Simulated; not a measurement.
# Cr2SnCl6, a composed functional: a self-consistent calculation at fixed positions

Program: an electronic-structure code (development build), plane waves with its own PAW datasets. The cell is disordered. It was generated, and needn't be a real material.

## Input

Lengths are in Å, energies in eV and positions fractional. Keys for the starting density, mixing and convergence are left out.

```yaml
crystal:
  lattice:
    - [5.962042, -0.656589, 0.655846]
    - [0.544276, 6.143141, -1.04035]
    - [-0.524359, 0.136467, 5.618679]
  atoms:
    - { symbol: Cr, position: [0.985083, 0.831695, 0.130584] }
    - { symbol: Cr, position: [0.488893, 0.852373, 0.93176] }
    - { symbol: Sn, position: [0.300326, 0.335672, 0.016178] }
    - { symbol: Cl, position: [0.559759, 0.135243, 0.556472] }
    - { symbol: Cl, position: [0.764512, 0.434697, 0.88166] }
    - { symbol: Cl, position: [0.596059, 0.550753, 0.400458] }
    - { symbol: Cl, position: [0.126146, 0.593442, 0.665797] }
    - { symbol: Cl, position: [0.93382, 0.280365, 0.356698] }
    - { symbol: Cl, position: [0.13123, 0.014234, 0.617863] }
kpoints:
  mp_grid: { grid: [3, 3, 3], shift: [0.0, 0.5, 0.0] }
magnetization:
  spin_polarized: false
scf:
  occupations: { method: fermi_dirac }
  lower_state_search: "off"
hamiltonian:
  pseudopotentials: { kind: paw }
  xc: { exchange: { pbe: 0.56, rpbe: 0.44 }, correlation: pbe }
basis:
  ecutwfc: 420
```

## Result

- Free energy: -19266.4887 eV per cell, -2140.7210 eV per atom (its zero depends on the PAW datasets)
- Energy extrapolated to zero smearing: -19266.1443 eV per cell
- Valence electrons: 84
- k-points at the start of the run: 14
- Spin: not polarised

Electrons near each atom are the smooth valence density's integral over a sphere (radii in Å: Cr 1.40, Sn 1.40, Cl 1.28). The spheres may overlap, only waves up to 11 Å⁻¹ are summed, and the values aren't ionic charges.

| Atom | Electrons |
|---|---|
| Cr 1 | 12.50 |
| Cr 2 | 12.51 |
| Sn 3 | 11.88 |
| Cl 4 | 6.11 |
| Cl 5 | 6.13 |
| Cl 6 | 6.11 |
| Cl 7 | 6.12 |
| Cl 8 | 6.11 |
| Cl 9 | 6.11 |

Long-wave Fourier components of the smooth valence density, as its integral over the cell times exp(-iG·r), in electrons:

| h k l | d, Å | Re | Im |
|---|---|---|---|
| 0 1 0 | 6.179 | 0.06 | 2.41 |
| 1 0 0 | 6.029 | -0.04 | -5.62 |
| 0 0 1 | 5.581 | 14.1 | 1.91 |
| 0 1 -1 | 4.489 | 0.79 | 8.05 |
| 1 -1 0 | 4.398 | 3.02 | -4.85 |
| 1 1 0 | 4.237 | -2.05 | 0.49 |
| 1 0 1 | 4.112 | 0.18 | -16.0 |
| 1 0 -1 | 4.079 | -9.24 | 2.66 |
| 0 1 1 | 3.864 | 1.27 | 8.90 |
| 1 -1 1 | 3.660 | 4.25 | -10.1 |
| 1 1 -1 | 3.544 | -15.6 | 9.87 |
| 1 -1 -1 | 3.280 | 9.08 | 14.4 |
| 1 1 1 | 3.227 | -3.62 | -1.16 |
| 0 2 0 | 3.090 | -4.86 | 18.6 |

This state isn't known to be the ground state.
